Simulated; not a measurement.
# PdLi2O2, PBE with spin-orbit coupling: a self-consistent calculation at fixed positions

Program: an electronic-structure code (development build), plane waves with its own PAW datasets. The cell is strained, with displaced atoms. It was generated, and needn't be a real material.

## Input

Lengths are in Å, energies in eV and positions fractional. Keys for the starting density, mixing and convergence are left out.

```yaml
crystal:
  lattice:
    - [0.019035, 2.925026, 0.041704]
    - [3.560594, 0.023929, -0.049784]
    - [1.852071, 1.408915, -4.578646]
  atoms:
    - { symbol: Pd, position: [0.996118, 0.025997, 0.987023], spin: 1, spin_axis: [0.3606, 0.27432, -0.89147] }
    - { symbol: Li, position: [0.281026, 0.271134, 0.415936] }
    - { symbol: Li, position: [0.758796, 0.760414, 0.511435] }
    - { symbol: O, position: [0.68335, 0.158799, 0.715756] }
    - { symbol: O, position: [0.390253, 0.876817, 0.296322] }
kpoints:
  mp_grid: { grid: [6, 6, 4], shift: [0.0, 0.5, 0.5] }
magnetization:
  noncollinear: true
  spin_orbit: true
scf:
  occupations: { method: fermi_dirac, width: 0.0323 }
hamiltonian:
  pseudopotentials: { kind: paw_fr }
  xc: pbe
basis:
  ecutwfc: 420
```

## Result

- Free energy: -8519.7360 eV per cell, -1703.9472 eV per atom (its zero depends on the PAW datasets)
- Energy extrapolated to zero smearing: -8519.7360 eV per cell
- Valence electrons: 36
- k-points at the start of the run: 144
- Spin: spinor wavefunctions, with every site's spin moment under 0.01 μB

Electrons near each atom are the smooth valence density's integral over a sphere (radii in Å: Pd 1.40, Li 1.40, O 0.95). The spheres may overlap, only waves up to 11 Å⁻¹ are summed, and the values aren't ionic charges.

| Atom | Electrons |
|---|---|
| Pd 1 | 18.05 |
| Li 2 | 4.28 |
| Li 3 | 4.76 |
| O 4 | 5.83 |
| O 5 | 5.82 |

Long-wave Fourier components of the smooth valence density, as the integral over the cell of the density times exp(-iG·r), in electrons:

| h k l | d, Å | Re | Im |
|---|---|---|---|
| 0 0 1 | 4.572 | 7.60 | 0.27 |
| 0 1 1 | 3.349 | 16.9 | -2.06 |
| 0 1 0 | 3.286 | 17.9 | -2.59 |
| 1 0 0 | 2.809 | 5.73 | 1.48 |
| 1 0 1 | 2.762 | 4.96 | 2.46 |
| 0 1 2 | 2.348 | 4.00 | 1.91 |
| 0 0 2 | 2.286 | 5.11 | 3.16 |
| 0 1 -1 | 2.284 | 3.03 | -1.98 |
| 1 1 1 | 2.275 | 5.41 | 2.18 |
| 1 -1 0 | 2.244 | 4.80 | 2.38 |
| 1 0 -1 | 2.141 | 15.4 | -2.07 |
| 1 0 2 | 2.080 | 15.0 | 0.16 |
| 1 -1 -1 | 2.047 | 6.68 | 1.37 |
| 1 1 0 | 2.040 | 6.01 | -0.92 |

This state isn't known to be the ground state.
